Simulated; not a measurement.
# Na4C8Ag4N8, PBE: a self-consistent calculation at fixed positions

Program: an electronic-structure code (development build), plane waves with its own PAW datasets. The cell is strained, with displaced atoms. It was generated, and needn't be a real material.

## Input

Lengths are in Å, energies in eV and positions fractional. Keys for the starting density, mixing and convergence are left out.

```yaml
crystal:
  lattice:
    - [3.277865, 5.543407, 0.009869]
    - [3.2597, -1.837076, -0.002593]
    - [-2.655158, -1.88076, -17.27691]
  atoms:
    - { symbol: Na, position: [0.612697, 0.649884, 0.254016] }
    - { symbol: Na, position: [0.10897, 0.175235, 0.251999] }
    - { symbol: Na, position: [0.892415, 0.884793, 0.750713] }
    - { symbol: Na, position: [0.390475, 0.336131, 0.750349] }
    - { symbol: C, position: [0.345772, 0.921234, 0.891651] }
    - { symbol: C, position: [0.850287, 0.424955, 0.892064] }
    - { symbol: C, position: [0.014169, 0.217875, 0.605217] }
    - { symbol: C, position: [0.510793, 0.718557, 0.607862] }
    - { symbol: C, position: [0.153876, 0.573364, 0.107062] }
    - { symbol: C, position: [0.641494, 0.067095, 0.106297] }
    - { symbol: C, position: [0.497783, 0.303132, 0.387888] }
    - { symbol: C, position: [0.984825, 0.750138, 0.387842] }
    - { symbol: Ag, position: [0.490534, 0.520517, 0.495838] }
    - { symbol: Ag, position: [0.004568, 0.982414, 0.507012] }
    - { symbol: Ag, position: [0.007636, 0.485516, 0.998757] }
    - { symbol: Ag, position: [0.49833, 0.0024, 0.997877] }
    - { symbol: "N", position: [0.265891, 0.923387, 0.827368] }
    - { symbol: "N", position: [0.753735, 0.396636, 0.826978] }
    - { symbol: "N", position: [0.009336, 0.326359, 0.673964] }
    - { symbol: "N", position: [0.53002, 0.820485, 0.67095] }
    - { symbol: "N", position: [0.240335, 0.607332, 0.174733] }
    - { symbol: "N", position: [0.744042, 0.099558, 0.172718] }
    - { symbol: "N", position: [0.478754, 0.159853, 0.322851] }
    - { symbol: "N", position: [0.985379, 0.67409, 0.324498] }
kpoints:
  mp_grid: { grid: [3, 5, 1], shift: [0.0, 0.0, 0.0] }
magnetization:
  spin_polarized: false
scf:
  occupations: { method: cold, width: 0.0125 }
  lower_state_search: "off"
hamiltonian:
  pseudopotentials: { kind: paw }
  xc: pbe
basis:
  ecutwfc: 420
```

## Result

- Free energy: -41384.8840 eV per cell, -1724.3702 eV per atom (its zero depends on the PAW datasets)
- Energy extrapolated to zero smearing: -41384.8840 eV per cell
- Valence electrons: 184
- k-points at the start of the run: 8
- Spin: not polarised

Electrons near each atom are the smooth valence density's integral over a sphere (radii in Å: Na 1.40, C 1.06, Ag 1.40, N 1.02). The spheres may overlap, only waves up to 11 Å⁻¹ are summed, and the values aren't ionic charges.

| Atom | Electrons |
|---|---|
| Na 1 | 8.29 |
| Na 2 | 8.30 |
| Na 3 | 8.28 |
| Na 4 | 8.27 |
| C 5 | 4.68 |
| C 6 | 4.50 |
| C 7 | 4.42 |
| C 8 | 4.75 |
| C 9 | 4.42 |
| C 10 | 4.37 |
| C 11 | 4.44 |
| C 12 | 4.70 |
| Ag 13 | 18.25 |
| Ag 14 | 18.30 |
| Ag 15 | 18.34 |
| Ag 16 | 18.37 |
| N 17 | 5.34 |
| N 18 | 5.23 |
| N 19 | 5.12 |
| N 20 | 5.41 |
| N 21 | 5.18 |
| N 22 | 5.14 |
| N 23 | 5.22 |
| N 24 | 5.43 |

Long-wave Fourier components of the smooth valence density, as its integral over the cell times exp(-iG·r), in electrons:

| h k l | d, Å | Re | Im |
|---|---|---|---|
| 0 0 1 | 17.273 | 0.01 | 0.43 |
| 0 0 2 | 8.637 | 21.7 | 0.75 |
| 1 0 0 | 6.346 | -0.13 | -2.01 |
| 1 0 -1 | 6.312 | 0.19 | -0.89 |
| 0 0 3 | 5.758 | 1.26 | 3.01 |
| 1 0 1 | 5.654 | -0.55 | 0.79 |
| 1 0 -2 | 5.585 | -0.31 | -0.02 |
| 1 0 2 | 4.745 | -0.02 | -4.97 |
| 1 0 -3 | 4.676 | -0.29 | -1.91 |
| 0 0 4 | 4.318 | 58.0 | -2.29 |
| 1 0 3 | 3.945 | 0.31 | 4.04 |
| 1 0 -4 | 3.890 | 0.79 | 1.22 |
| 0 1 0 | 3.730 | 0.59 | 0.14 |
| 0 1 -1 | 3.705 | -0.67 | -9.53 |

This state isn't known to be the ground state.
